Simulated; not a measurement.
# Co2O6BaPr, r2SCAN: a self-consistent calculation at fixed positions

Program: an electronic-structure code (development build), plane waves with its own PAW datasets. The cell is disordered. It was generated, and needn't be a real material.

## Input

Lengths are in Å, energies in eV and positions fractional. Keys for the starting density, mixing and convergence are left out.

```yaml
crystal:
  lattice:
    - [4.386625, -0.207434, -0.658609]
    - [0.713729, 5.390205, -0.589268]
    - [0.702709, 0.64674, 5.129591]
  atoms:
    - { symbol: Co, position: [0.182244, 0.625136, 0.458465] }
    - { symbol: Co, position: [0.126376, 0.025386, 0.233224] }
    - { symbol: O, position: [0.274744, 0.299449, 0.017568] }
    - { symbol: O, position: [0.124329, 0.193495, 0.56525] }
    - { symbol: O, position: [0.11903, 0.797303, 0.940806] }
    - { symbol: O, position: [0.851687, 0.41538, 0.584176] }
    - { symbol: Ba, position: [0.645318, 0.948824, 0.586388] }
    - { symbol: Pr, position: [0.751554, 0.497249, 0.049057] }
    - { symbol: O, position: [0.107975, 0.091219, 0.85817] }
    - { symbol: O, position: [0.511902, 0.0498, 0.04547] }
kpoints:
  mp_grid: { grid: [4, 4, 4], shift: [0.0, 0.0, 0.5] }
magnetization:
  spin_polarized: false
scf:
  occupations: { method: fermi_dirac }
  lower_state_search: standard
hamiltonian:
  pseudopotentials: { kind: paw }
  xc: r2scan
basis:
  ecutwfc: 500
```

## Result

- Free energy: -26571.0018 eV per cell, -2657.1002 eV per atom (its zero depends on the PAW datasets)
- Energy extrapolated to zero smearing: -26570.7480 eV per cell
- Valence electrons: 93
- k-points at the start of the run: 32
- Spin: not polarised

Electrons near each atom are the smooth valence density's integral over a sphere (radii in Å: Co 1.39, O 0.95, Ba 1.40, Pr 1.40). The spheres may overlap, only waves up to 11 Å⁻¹ are summed, and the values aren't ionic charges.

| Atom | Electrons |
|---|---|
| Co 1 | 16.43 |
| Co 2 | 17.25 |
| O 3 | 5.65 |
| O 4 | 5.65 |
| O 5 | 5.59 |
| O 6 | 5.60 |
| Ba 7 | 7.53 |
| Pr 8 | 10.36 |
| O 9 | 5.66 |
| O 10 | 5.61 |

Long-wave Fourier components of the smooth valence density, as the integral over the cell of the density times exp(-iG·r), in electrons:

| h k l | d, Å | Re | Im |
|---|---|---|---|
| 0 1 0 | 5.439 | 8.13 | -1.87 |
| 0 0 1 | 5.213 | -0.54 | -9.58 |
| 1 0 0 | 4.418 | 21.4 | -21.6 |
| 0 1 1 | 3.833 | 10.9 | -13.6 |
| 0 1 -1 | 3.698 | 6.99 | -2.70 |
| 1 1 0 | 3.610 | 3.43 | -9.74 |
| 1 0 -1 | 3.408 | 2.76 | 8.80 |
| 1 0 1 | 3.334 | -17.2 | 0.90 |
| 1 -1 0 | 3.273 | -1.13 | -10.6 |
| 1 1 1 | 2.976 | -5.43 | -15.6 |
| 1 1 -1 | 2.960 | 0.45 | -1.95 |
| 1 -1 -1 | 2.821 | 20.9 | -11.7 |
| 1 -1 1 | 2.726 | 6.11 | -20.0 |
| 0 2 0 | 2.719 | 15.6 | -14.2 |

This state isn't known to be the ground state. Spin polarisation was switched off, and a magnetic state may lie much lower.
